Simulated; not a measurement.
# Hg2Nd2, PBE +U: a self-consistent calculation at fixed positions

Program: an electronic-structure code (development build), plane waves with its own PAW datasets. The cell matches entry 1523853 of the Crystallography Open Database, at 0.997 times its volume per atom.

## Input

Lengths are in Å, energies in eV and positions fractional. Keys for the starting density, mixing and convergence are left out.

```yaml
crystal:
  lattice:
    - [3.77534351, 3.77534351, 0.0]
    - [3.77534351, -3.77534351, 0.0]
    - [0.0, 0.0, 3.77534351]
  atoms:
    - { symbol: Hg, position: [0.0, 0.0, 0.0], spin: 0.0 }
    - { symbol: Hg, position: [0.5, 0.5, 0.0], spin: 0.0 }
    - { symbol: Nd, position: [0.0, 0.5, 0.5], spin: 3.0 }
    - { symbol: Nd, position: [0.5, 0.0, 0.5], spin: 3.0 }
kpoints:
  mp_grid: { grid: [4, 4, 5], shift: [0.0, 0.0, 0.5] }
magnetization:
  spin_polarized: true
scf:
  occupations: { method: fermi_dirac, width: 0.0565 }
hamiltonian:
  pseudopotentials: { kind: paw }
  xc: pbe
  hubbard:
    projectors: all-electron-ortho-atomic
    sites: [{ species: Nd, l: f, u_eff: 6.42 }]
basis:
  ecutwfc: 420
```

## Result

- Free energy: -42289.3242 eV per cell, -10572.3311 eV per atom (its zero depends on the PAW datasets)
- Energy extrapolated to zero smearing: -42289.3074 eV per cell
- Valence electrons: 68
- k-points at the start of the run: 42 (the crystal's symmetry wasn't imposed)
- Spin: collinear
- Total spin moment of the cell: about 7.3 μB

Electrons near each atom are the smooth valence density's integral over a sphere (radii in Å: Hg 1.40, Nd 1.40). The spheres may overlap, only waves up to 11 Å⁻¹ are summed, and the values aren't ionic charges. The spin moments are the program's own, from other spheres that don't overlap.

| Atom | Electrons | Spin moment, μB |
|---|---|---|
| Hg 1 | 18.68 | 0.05 |
| Hg 2 | 18.68 | 0.05 |
| Nd 3 | 11.46 | 3.29 |
| Nd 4 | 11.46 | 3.29 |

Long-wave Fourier components of the smooth valence density, as its integral over the cell times exp(-iG·r), in electrons:

| h k l | d, Å | Re | Im |
|---|---|---|---|
| 0 0 1 | 3.775 | 12.8 | 0.00 |
| 1 1 0 | 3.775 | 12.8 | 0.00 |
| 1 -1 0 | 3.775 | 12.8 | 0.00 |
| 0 2 0 | 2.670 | 33.3 | 0.00 |
| 1 1 1 | 2.670 | 33.3 | 0.00 |
| 1 1 -1 | 2.670 | 33.3 | 0.00 |
| 1 -1 1 | 2.670 | 33.3 | 0.00 |
| 1 -1 -1 | 2.670 | 33.3 | 0.00 |
| 2 0 0 | 2.670 | 33.3 | 0.00 |
| 0 2 1 | 2.180 | 9.74 | 0.00 |
| 0 2 -1 | 2.180 | 9.74 | 0.00 |
| 2 0 1 | 2.180 | 9.74 | 0.00 |
| 2 0 -1 | 2.180 | 9.74 | 0.00 |
| 0 0 2 | 1.888 | 19.4 | 0.00 |

This state isn't known to be the ground state. An open f shell has many self-consistent states, and a run often ends in a higher one.
